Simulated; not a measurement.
# B5Gd, a composed functional: a self-consistent calculation at fixed positions

Program: an electronic-structure code (development build), plane waves with its own PAW datasets. The cell is a known structure type with other elements put in, then strained and with its atoms displaced. It was generated, and needn't be a real material.

## Input

Lengths are in Å, energies in eV and positions fractional. Keys for the starting density, mixing and convergence are left out.

```yaml
crystal:
  lattice:
    - [4.43508, -0.000346, 0.000298]
    - [-2.21784, 3.841765, -0.000543]
    - [0.000249, -0.00038, 3.702854]
  atoms:
    - { symbol: B, position: [0.287053, 0.579845, 0.090755] }
    - { symbol: B, position: [0.658398, 0.311243, 0.001285] }
    - { symbol: Gd, position: [0.99717, 0.032345, 0.999033] }
    - { symbol: B, position: [0.44708, 0.008394, 0.511537] }
    - { symbol: B, position: [0.406321, 0.474502, 0.461506] }
    - { symbol: B, position: [0.949973, 0.459719, 0.535735] }
kpoints:
  mp_grid: { grid: [5, 5, 5], shift: [0.0, 0.0, 0.5] }
magnetization:
  spin_polarized: false
scf:
  occupations: { method: fermi_dirac }
  lower_state_search: standard
hamiltonian:
  pseudopotentials: { kind: paw }
  xc: { exchange: r2scan, correlation: pbe }
basis:
  ecutwfc: 500
```

## Result

- Free energy: -10113.5947 eV per cell, -1685.5991 eV per atom (its zero depends on the PAW datasets)
- Energy extrapolated to zero smearing: -10113.5584 eV per cell
- Valence electrons: 33
- k-points at the start of the run: 63
- Spin: not polarised

Electrons near each atom are the smooth valence density's integral over a sphere (radii in Å: B 1.15, Gd 1.40). The spheres may overlap, only waves up to 11 Å⁻¹ are summed, and the values aren't ionic charges.

| Atom | Electrons |
|---|---|
| B 1 | 2.99 |
| B 2 | 2.60 |
| Gd 3 | 16.27 |
| B 4 | 2.52 |
| B 5 | 2.89 |
| B 6 | 2.62 |

Long-wave Fourier components of the smooth valence density, as its integral over the cell times exp(-iG·r), in electrons:

| h k l | d, Å | Re | Im |
|---|---|---|---|
| 0 1 0 | 3.842 | 8.33 | -4.30 |
| 1 -1 0 | 3.841 | 9.03 | 3.07 |
| 1 0 0 | 3.841 | 9.75 | -1.17 |
| 0 0 1 | 3.703 | 10.4 | -0.81 |
| 0 1 -1 | 2.666 | 8.67 | -2.79 |
| 1 -1 1 | 2.666 | 10.2 | 1.77 |
| 1 0 1 | 2.666 | 8.69 | 1.36 |
| 0 1 1 | 2.666 | 9.32 | -1.31 |
| 1 0 -1 | 2.666 | 10.3 | 0.14 |
| 1 -1 -1 | 2.666 | 8.58 | 2.53 |
| 1 -2 0 | 2.218 | 7.22 | 1.72 |
| 1 1 0 | 2.218 | 7.71 | -0.79 |
| 2 -1 0 | 2.217 | 8.18 | 1.25 |
| 0 2 0 | 1.921 | 6.55 | -2.24 |

This state isn't known to be the ground state.
